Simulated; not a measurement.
# C4O4, a composed functional: a self-consistent calculation at fixed positions

Program: an electronic-structure code (development build), plane waves with its own PAW datasets. The cell matches entry 1010305 of the Crystallography Open Database, at 1.000 times its volume per atom.

## Input

Lengths are in Å, energies in eV and positions fractional. Keys for the starting density, mixing and convergence are left out.

```yaml
crystal:
  lattice:
    - [5.63, 0.0, 0.0]
    - [0.0, 5.63, 0.0]
    - [0.0, 0.0, 5.63]
  atoms:
    - { symbol: C, position: [0.958, 0.958, 0.958] }
    - { symbol: C, position: [0.542, 0.042, 0.458] }
    - { symbol: C, position: [0.458, 0.542, 0.042] }
    - { symbol: C, position: [0.042, 0.458, 0.542] }
    - { symbol: O, position: [0.067, 0.067, 0.067] }
    - { symbol: O, position: [0.433, 0.933, 0.567] }
    - { symbol: O, position: [0.567, 0.433, 0.933] }
    - { symbol: O, position: [0.933, 0.567, 0.433] }
kpoints:
  mp_grid: { grid: [3, 3, 3], shift: [0.5, 0.5, 0.5] }
magnetization:
  spin_polarized: false
scf:
  occupations: { method: fermi_dirac, width: 0.0107 }
  lower_state_search: "off"
hamiltonian:
  pseudopotentials: { kind: paw }
  xc: { exchange: rpbe, correlation: lyp }
basis:
  ecutwfc: 420
```

## Result

- Free energy: -3283.1225 eV per cell, -410.3903 eV per atom (its zero depends on the PAW datasets)
- Energy extrapolated to zero smearing: -3283.1225 eV per cell
- Valence electrons: 40
- k-points at the start of the run: 4
- Spin: not polarised

Electrons near each atom are the smooth valence density's integral over a sphere (radii in Å: C 1.06, O 0.95). The spheres may overlap, only waves up to 11 Å⁻¹ are summed, and the values aren't ionic charges.

| Atom | Electrons |
|---|---|
| C 1 | 5.14 |
| C 2 | 5.14 |
| C 3 | 5.14 |
| C 4 | 5.14 |
| O 5 | 6.13 |
| O 6 | 6.13 |
| O 7 | 6.13 |
| O 8 | 6.13 |

Long-wave Fourier components of the smooth valence density, as its integral over the cell times exp(-iG·r), in electrons:

| h k l | d, Å | Re | Im |
|---|---|---|---|
| 0 1 1 | 3.981 | 0.00 | -4.44 |
| 0 1 -1 | 3.981 | 0.00 | -4.44 |
| 1 0 1 | 3.981 | 0.00 | -4.44 |
| 1 0 -1 | 3.981 | 0.00 | 4.44 |
| 1 1 0 | 3.981 | 0.00 | -4.44 |
| 1 -1 0 | 3.981 | 0.00 | -4.44 |
| 1 1 1 | 3.251 | 22.2 | 0.92 |
| 1 1 -1 | 3.251 | 22.2 | -0.92 |
| 1 -1 1 | 3.251 | 22.2 | -0.92 |
| 1 -1 -1 | 3.251 | 22.2 | 0.92 |
| 0 0 2 | 2.815 | 17.9 | 0.00 |
| 0 2 0 | 2.815 | 17.9 | 0.00 |
| 2 0 0 | 2.815 | 17.9 | 0.00 |
| 0 1 2 | 2.518 | 0.00 | -6.75 |

This state isn't known to be the ground state.
